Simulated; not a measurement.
# Re4Co2, a composed functional: a self-consistent calculation at fixed positions

Program: an electronic-structure code (development build), plane waves with its own PAW datasets. The cell is a known structure type with other elements put in, at an estimated volume. It was generated, and needn't be a real material.

## Input

Lengths are in Å, energies in eV and positions fractional. Keys for the starting density, mixing and convergence are left out.

```yaml
crystal:
  lattice:
    - [-2.770505, 2.770505, 2.375279]
    - [2.770505, -2.770505, 2.375279]
    - [2.770505, 2.770505, -2.375279]
  atoms:
    - { symbol: Re, position: [0.658, 0.158, 0.816] }
    - { symbol: Re, position: [0.158, 0.342, 0.5] }
    - { symbol: Re, position: [0.342, 0.842, 0.184] }
    - { symbol: Re, position: [0.842, 0.658, 0.5] }
    - { symbol: Co, position: [0.25, 0.25, 0.0] }
    - { symbol: Co, position: [0.75, 0.75, 0.0] }
kpoints:
  mp_grid: { grid: [5, 5, 5], shift: [0.0, 0.0, 0.0] }
magnetization:
  spin_polarized: false
scf:
  occupations: { method: tetrahedron }
  lower_state_search: "off"
hamiltonian:
  pseudopotentials: { kind: paw }
  xc:
    exchange: { pbe: { weight: 1.0, kappa: 0.899, mu: 0.1006 } }
    correlation: lyp
basis:
  ecutwfc: 420
```

## Result

- Free energy: -52852.0241 eV per cell, -8808.6707 eV per atom (its zero depends on the PAW datasets)
- Valence electrons: 94
- k-points at the start of the run: 18
- Spin: not polarised

Electrons near each atom are the smooth valence density's integral over a sphere (radii in Å: Re 1.40, Co 1.39). The spheres may overlap, only waves up to 11 Å⁻¹ are summed, and the values aren't ionic charges.

| Atom | Electrons |
|---|---|
| Re 1 | 14.14 |
| Re 2 | 14.14 |
| Re 3 | 14.14 |
| Re 4 | 14.14 |
| Co 5 | 18.29 |
| Co 6 | 18.29 |

Long-wave Fourier components of the smooth valence density, as its integral over the cell times exp(-iG·r), in electrons:

| h k l | d, Å | Re | Im |
|---|---|---|---|
| 0 0 1 | 3.918 | 15.9 | 0.00 |
| 1 -1 0 | 3.918 | 15.9 | 0.00 |
| 1 -1 1 | 2.771 | 12.1 | 0.00 |
| 1 -1 -1 | 2.771 | 12.1 | 0.00 |
| 1 1 -1 | 2.375 | 2.42 | 0.00 |
| 0 1 1 | 2.197 | 16.4 | 0.00 |
| 0 1 -2 | 2.197 | -16.4 | 0.00 |
| 1 0 1 | 2.197 | -16.4 | 0.00 |
| 1 0 -2 | 2.197 | 16.4 | 0.00 |
| 1 -2 0 | 2.197 | -16.4 | 0.00 |
| 1 -2 1 | 2.197 | 16.4 | 0.00 |
| 2 -1 0 | 2.197 | 16.4 | 0.00 |
| 2 -1 -1 | 2.197 | -16.4 | 0.00 |
| 0 2 -1 | 2.031 | -25.0 | 0.00 |

This state isn't known to be the ground state.
